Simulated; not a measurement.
# Pd3Tl2BeY3, r2SCAN with spin-orbit coupling: a self-consistent calculation at fixed positions

Program: an electronic-structure code (development build), plane waves with its own PAW datasets. The cell is a crystal's, with a point defect. It was generated, and needn't be a real material.

## Input

Lengths are in Å, energies in eV and positions fractional. Keys for the starting density, mixing and convergence are left out.

```yaml
crystal:
  lattice:
    - [3.901814, 6.601603, 0.125842]
    - [-3.785053, 6.534192, 0.070758]
    - [0.026667, 0.054952, 3.480743]
  atoms:
    - { symbol: Pd, position: [0.993737, 0.979651, 0.514855] }
    - { symbol: Tl, position: [0.178397, 0.772289, 0.043539] }
    - { symbol: Be, position: [0.789276, 0.988623, 0.015667] }
    - { symbol: Tl, position: [0.015603, 0.236625, 0.963761] }
    - { symbol: Pd, position: [0.34081, 0.327806, 0.988678] }
    - { symbol: Pd, position: [0.676902, 0.68387, 0.002334] }
    - { symbol: "Y", position: [0.635051, 0.410259, 0.448182] }
    - { symbol: "Y", position: [0.427404, 0.031126, 0.461809] }
    - { symbol: "Y", position: [0.003945, 0.598891, 0.509622] }
kpoints:
  mp_grid: { grid: [3, 3, 5], shift: [0.0, 0.5, 0.0] }
magnetization:
  noncollinear: true
  spin_orbit: true
scf:
  occupations: { method: fermi_dirac }
hamiltonian:
  pseudopotentials: { kind: paw_fr }
  xc: r2scan
basis:
  ecutwfc: 500
```

## Result

- Free energy: -55447.0120 eV per cell, -6160.7791 eV per atom (its zero depends on the PAW datasets)
- Energy extrapolated to zero smearing: -55446.9247 eV per cell
- Valence electrons: 115
- k-points at the start of the run: 23
- Spin: spinor wavefunctions, with every site's spin moment under 0.01 μB

Electrons near each atom are the smooth valence density's integral over a sphere (radii in Å: Pd 1.40, Tl 1.40, Be 1.31, Y 1.40). The spheres may overlap, only waves up to 11 Å⁻¹ are summed, and the values aren't ionic charges.

| Atom | Electrons |
|---|---|
| Pd 1 | 18.10 |
| Tl 2 | 11.97 |
| Be 3 | 1.84 |
| Tl 4 | 11.64 |
| Pd 5 | 17.48 |
| Pd 6 | 17.45 |
| Y 7 | 8.88 |
| Y 8 | 8.97 |
| Y 9 | 9.05 |

Long-wave Fourier components of the smooth valence density, as its integral over the cell times exp(-iG·r), in electrons:

| h k l | d, Å | Re | Im |
|---|---|---|---|
| 1 0 0 | 6.683 | 11.6 | -5.52 |
| 0 1 0 | 6.583 | -0.17 | 1.31 |
| 1 1 0 | 6.565 | 1.03 | -1.19 |
| 1 -1 0 | 3.843 | 25.9 | -11.5 |
| 2 1 0 | 3.832 | 41.5 | -1.13 |
| 1 2 0 | 3.775 | 18.8 | 0.83 |
| 0 0 1 | 3.479 | 11.6 | -1.53 |
| 2 0 0 | 3.342 | 10.5 | -6.19 |
| 0 2 0 | 3.292 | -7.92 | 2.72 |
| 2 2 0 | 3.282 | 12.4 | 4.83 |
| 1 0 1 | 3.122 | -11.0 | -3.41 |
| 1 1 1 | 3.114 | -14.1 | -7.35 |
| 0 1 1 | 3.080 | -13.6 | -0.11 |
| 0 1 -1 | 3.072 | -19.5 | -1.17 |

This state isn't known to be the ground state.
